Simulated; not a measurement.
# Hf4Si4Se4, PBE: a self-consistent calculation at fixed positions

Program: an electronic-structure code (development build), plane waves with its own PAW datasets. The cell is strained, with displaced atoms. It was generated, and needn't be a real material.

## Input

Lengths are in Å, energies in eV and positions fractional. Keys for the starting density, mixing and convergence are left out.

```yaml
crystal:
  lattice:
    - [7.425171, 0.02058, 0.031061]
    - [0.01029, 3.682532, -0.028195]
    - [0.035596, -0.064622, 8.460562]
  atoms:
    - { symbol: Hf, position: [0.020889, 0.435681, 0.249292] }
    - { symbol: Hf, position: [0.491693, 0.541842, 0.236772] }
    - { symbol: Hf, position: [0.268841, 0.957527, 0.753425] }
    - { symbol: Hf, position: [0.755298, 0.077792, 0.756601] }
    - { symbol: Si, position: [0.984049, 0.056534, 0.011735] }
    - { symbol: Si, position: [0.466881, 0.046082, 0.970035] }
    - { symbol: Si, position: [0.256663, 0.440773, 0.982982] }
    - { symbol: Si, position: [0.75579, 0.475302, 0.97669] }
    - { symbol: Se, position: [0.967845, 0.448057, 0.60627] }
    - { symbol: Se, position: [0.516201, 0.418997, 0.629348] }
    - { symbol: Se, position: [0.24039, 0.929654, 0.376573] }
    - { symbol: Se, position: [0.710179, 0.099075, 0.346462] }
kpoints:
  mp_grid: { grid: [3, 5, 2], shift: [0.0, 0.0, 0.5] }
magnetization:
  spin_polarized: false
scf:
  occupations: { method: fermi_dirac }
  lower_state_search: "off"
hamiltonian:
  pseudopotentials: { kind: paw }
  xc: pbe
basis:
  ecutwfc: 420
```

## Result

- Free energy: -87311.7919 eV per cell, -7275.9827 eV per atom (its zero depends on the PAW datasets)
- Energy extrapolated to zero smearing: -87311.7595 eV per cell
- Valence electrons: 184
- k-points at the start of the run: 15
- Spin: not polarised

Electrons near each atom are the smooth valence density's integral over a sphere (radii in Å: Hf 1.40, Si 1.40, Se 1.40). The spheres may overlap, only waves up to 11 Å⁻¹ are summed, and the values aren't ionic charges.

| Atom | Electrons |
|---|---|
| Hf 1 | 24.01 |
| Hf 2 | 24.02 |
| Hf 3 | 24.07 |
| Hf 4 | 24.32 |
| Si 5 | 3.64 |
| Si 6 | 3.84 |
| Si 7 | 3.80 |
| Si 8 | 3.65 |
| Se 9 | 15.14 |
| Se 10 | 15.22 |
| Se 11 | 15.20 |
| Se 12 | 15.21 |

Long-wave Fourier components of the smooth valence density, as its integral over the cell times exp(-iG·r), in electrons:

| h k l | d, Å | Re | Im |
|---|---|---|---|
| 0 0 1 | 8.460 | -24.3 | -1.31 |
| 1 0 0 | 7.425 | -5.19 | -0.50 |
| 1 0 1 | 5.604 | -7.29 | -2.84 |
| 1 0 -1 | 5.557 | 4.11 | 0.95 |
| 0 0 2 | 4.230 | -76.3 | 0.12 |
| 2 0 0 | 3.712 | -0.10 | -0.78 |
| 1 0 2 | 3.689 | 10.0 | -0.18 |
| 0 1 0 | 3.682 | -1.97 | -20.6 |
| 1 0 -2 | 3.662 | 2.40 | -1.14 |
| 2 0 1 | 3.410 | -17.5 | -38.4 |
| 0 1 -1 | 3.395 | -3.68 | -34.4 |
| 2 0 -1 | 3.389 | 13.6 | 45.6 |
| 0 1 1 | 3.357 | 8.15 | 45.1 |
| 1 1 0 | 3.306 | 22.3 | -12.0 |

This state isn't known to be the ground state.
